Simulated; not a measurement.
# Ir2Gd2, r2SCAN: a self-consistent calculation at fixed positions

Program: an electronic-structure code (development build), plane waves with its own PAW datasets. The cell is a known structure type with other elements put in, then strained and with its atoms displaced. It was generated, and needn't be a real material.

## Input

Lengths are in Å, energies in eV and positions fractional. Keys for the starting density, mixing and convergence are left out.

```yaml
crystal:
  lattice:
    - [3.73806, 0.001966, 0.006793]
    - [1.866332, -5.113767, 0.004093]
    - [-0.007655, 0.000572, -4.194151]
  atoms:
    - { symbol: Ir, position: [0.38758, 0.128279, 0.729082] }
    - { symbol: Ir, position: [0.596869, 0.849646, 0.276001] }
    - { symbol: Gd, position: [0.077016, 0.720478, 0.76884] }
    - { symbol: Gd, position: [0.876972, 0.299051, 0.196743] }
kpoints:
  mp_grid: { grid: [5, 4, 4], shift: [0.5, 0.5, 0.5] }
magnetization:
  spin_polarized: false
scf:
  occupations: { method: fermi_dirac }
  lower_state_search: standard
hamiltonian:
  pseudopotentials: { kind: paw }
  xc: r2scan
basis:
  ecutwfc: 500
```

## Result

- Free energy: -42575.1857 eV per cell, -10643.7964 eV per atom (its zero depends on the PAW datasets)
- Energy extrapolated to zero smearing: -42575.0290 eV per cell
- Valence electrons: 70
- k-points at the start of the run: 40
- Spin: not polarised

Electrons near each atom are the smooth valence density's integral over a sphere (radii in Å: Ir 1.40, Gd 1.40). The spheres may overlap, only waves up to 11 Å⁻¹ are summed, and the values aren't ionic charges.

| Atom | Electrons |
|---|---|
| Ir 1 | 16.35 |
| Ir 2 | 16.36 |
| Gd 3 | 16.14 |
| Gd 4 | 16.07 |

Long-wave Fourier components of the smooth valence density, as its integral over the cell times exp(-iG·r), in electrons:

| h k l | d, Å | Re | Im |
|---|---|---|---|
| 0 1 0 | 5.115 | 10.9 | 1.70 |
| 0 0 1 | 4.194 | 2.15 | 0.70 |
| 1 0 0 | 3.512 | 0.96 | 1.90 |
| 1 1 0 | 3.510 | -13.4 | -1.90 |
| 0 1 -1 | 3.244 | 1.33 | -4.98 |
| 0 1 1 | 3.243 | -7.94 | -0.27 |
| 1 0 -1 | 2.697 | -16.2 | -0.84 |
| 1 1 -1 | 2.696 | 25.2 | 0.39 |
| 1 0 1 | 2.688 | 26.8 | 3.99 |
| 1 1 1 | 2.687 | -16.6 | -3.10 |
| 0 2 0 | 2.557 | -18.9 | 1.52 |
| 1 -1 0 | 2.521 | -13.9 | -2.78 |
| 1 2 0 | 2.518 | -25.0 | -1.78 |
| 0 2 -1 | 2.184 | -22.0 | 0.29 |

A later search on this cell and these settings reached a state 1.1 meV per atom lower, so the state above isn't the ground state.
